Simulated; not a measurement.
# O2Na5SPd, a composed functional: a self-consistent calculation at fixed positions

Program: an electronic-structure code (development build), plane waves with its own PAW datasets. The cell is a known structure type with other elements put in, then strained and with its atoms displaced. It was generated, and needn't be a real material.

## Input

Lengths are in Å, energies in eV and positions fractional. Keys for the starting density, mixing and convergence are left out.

```yaml
crystal:
  lattice:
    - [4.624118, 0.038113, -0.00103]
    - [0.038113, 4.720243, 0.03601]
    - [-0.001831, 0.063985, 8.22635]
  atoms:
    - { symbol: O, position: [0.008774, 0.02289, 0.242261] }
    - { symbol: O, position: [0.071207, 0.015972, 0.760766] }
    - { symbol: Na, position: [0.965566, 0.490158, 0.271253] }
    - { symbol: Na, position: [0.479409, 0.015198, 0.270862] }
    - { symbol: Na, position: [0.98156, 0.47778, 0.741082] }
    - { symbol: Na, position: [0.507902, 0.025053, 0.744327] }
    - { symbol: S, position: [0.497946, 0.48567, 0.482922] }
    - { symbol: Na, position: [0.030831, 0.011912, 0.520224] }
    - { symbol: Pd, position: [0.980791, 0.017431, 0.016208] }
kpoints:
  mp_grid: { grid: [4, 4, 3], shift: [0.0, 0.0, 0.0] }
magnetization:
  spin_polarized: false
scf:
  occupations: { method: fermi_dirac }
  lower_state_search: "off"
hamiltonian:
  pseudopotentials: { kind: paw }
  xc:
    exchange: { pbe: { weight: 1.0, kappa: 0.645, mu: 0.1997 } }
    correlation: pbe
basis:
  ecutwfc: 420
```

## Result

- Free energy: -16399.9423 eV per cell, -1822.2158 eV per atom (its zero depends on the PAW datasets)
- Energy extrapolated to zero smearing: -16399.8303 eV per cell
- Valence electrons: 81
- k-points at the start of the run: 26
- Spin: not polarised

Electrons near each atom are the smooth valence density's integral over a sphere (radii in Å: O 0.95, Na 1.40, S 1.32, Pd 1.40). The spheres may overlap, only waves up to 11 Å⁻¹ are summed, and the values aren't ionic charges.

| Atom | Electrons |
|---|---|
| O 1 | 5.65 |
| O 2 | 5.60 |
| Na 3 | 8.38 |
| Na 4 | 8.40 |
| Na 5 | 8.34 |
| Na 6 | 8.48 |
| S 7 | 5.23 |
| Na 8 | 8.59 |
| Pd 9 | 17.41 |

Long-wave Fourier components of the smooth valence density, as its integral over the cell times exp(-iG·r), in electrons:

| h k l | d, Å | Re | Im |
|---|---|---|---|
| 0 0 1 | 8.226 | 0.55 | -1.11 |
| 0 1 0 | 4.719 | 28.9 | -7.47 |
| 1 0 0 | 4.624 | 28.0 | -0.52 |
| 0 1 1 | 4.121 | 12.1 | -0.37 |
| 0 0 2 | 4.113 | -14.6 | -1.12 |
| 0 1 -1 | 4.066 | 10.6 | -0.48 |
| 1 0 -1 | 4.032 | 9.22 | 3.29 |
| 1 0 1 | 4.029 | 12.8 | 2.40 |
| 1 1 0 | 3.330 | 4.06 | -7.32 |
| 1 -1 0 | 3.276 | 3.88 | -2.62 |
| 0 1 2 | 3.125 | 5.92 | -2.15 |
| 1 1 1 | 3.098 | 5.34 | 0.54 |
| 0 1 -2 | 3.077 | 6.39 | 6.35 |
| 1 1 -1 | 3.075 | 5.27 | 2.98 |

This state isn't known to be the ground state.
